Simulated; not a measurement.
# FeCr2P2O8, LDA: a self-consistent calculation at fixed positions

Program: an electronic-structure code (development build), plane waves with its own PAW datasets. The cell is a known structure type with other elements put in, at an estimated volume. It was generated, and needn't be a real material.

## Input

Lengths are in Å, energies in eV and positions fractional. Keys for the starting density, mixing and convergence are left out.

```yaml
crystal:
  lattice:
    - [4.48294925, 0.0, 0.0]
    - [1.7896105, 4.896694, 0.0]
    - [0.40198155, 1.6662367, 6.04163913]
  atoms:
    - { symbol: Fe, position: [0.0, 0.0, 0.0] }
    - { symbol: Cr, position: [0.2932, 0.28014, 0.31066] }
    - { symbol: Cr, position: [0.7068, 0.71986, 0.68934] }
    - { symbol: P, position: [0.37203, 0.3199, 0.78682] }
    - { symbol: P, position: [0.62797, 0.6801, 0.21318] }
    - { symbol: O, position: [0.798, 0.3928, 0.3243] }
    - { symbol: O, position: [0.202, 0.6072, 0.6757] }
    - { symbol: O, position: [0.311, 0.6921, 0.1636] }
    - { symbol: O, position: [0.689, 0.3079, 0.8364] }
    - { symbol: O, position: [0.2297, 0.2256, 0.9932] }
    - { symbol: O, position: [0.7703, 0.7744, 0.0068] }
    - { symbol: O, position: [0.3801, 0.1346, 0.6523] }
    - { symbol: O, position: [0.6199, 0.8654, 0.3477] }
kpoints:
  mp_grid: { grid: [4, 4, 3], shift: [0.0, 0.0, 0.5] }
magnetization:
  spin_polarized: false
scf:
  occupations: { method: fermi_dirac }
  lower_state_search: "off"
hamiltonian:
  pseudopotentials: { kind: paw }
  xc: lda
basis:
  ecutwfc: 420
```

## Result

- Free energy: -16955.0736 eV per cell, -1304.2364 eV per atom (its zero depends on the PAW datasets)
- Energy extrapolated to zero smearing: -16954.7338 eV per cell
- Valence electrons: 102
- k-points at the start of the run: 26
- Spin: not polarised

Electrons near each atom are the smooth valence density's integral over a sphere (radii in Å: Fe 1.40, Cr 1.40, P 1.39, O 0.95). The spheres may overlap, only waves up to 11 Å⁻¹ are summed, and the values aren't ionic charges.

| Atom | Electrons |
|---|---|
| Fe 1 | 17.20 |
| Cr 2 | 13.30 |
| Cr 3 | 13.30 |
| P 4 | 12.13 |
| P 5 | 12.13 |
| O 6 | 6.00 |
| O 7 | 6.00 |
| O 8 | 6.06 |
| O 9 | 6.06 |
| O 10 | 6.09 |
| O 11 | 6.09 |
| O 12 | 6.02 |
| O 13 | 6.02 |

Long-wave Fourier components of the smooth valence density, as its integral over the cell times exp(-iG·r), in electrons:

| h k l | d, Å | Re | Im |
|---|---|---|---|
| 0 0 1 | 6.042 | 12.4 | 0.00 |
| 0 1 0 | 4.721 | 3.29 | 0.00 |
| 0 1 1 | 4.318 | 7.58 | 0.00 |
| 1 0 0 | 4.208 | -3.40 | 0.00 |
| 1 1 0 | 3.858 | -13.9 | 0.00 |
| 1 1 1 | 3.570 | 14.1 | 0.00 |
| 1 0 -1 | 3.506 | 24.6 | 0.00 |
| 1 0 1 | 3.402 | 6.89 | 0.00 |
| 0 1 -1 | 3.317 | 18.7 | 0.00 |
| 0 0 2 | 3.021 | -8.60 | 0.00 |
| 1 1 -1 | 3.006 | 20.4 | 0.00 |
| 0 1 2 | 2.921 | 39.5 | 0.00 |
| 1 -1 0 | 2.717 | 26.2 | 0.00 |
| 1 -1 -1 | 2.656 | 5.91 | 0.00 |

This state isn't known to be the ground state.
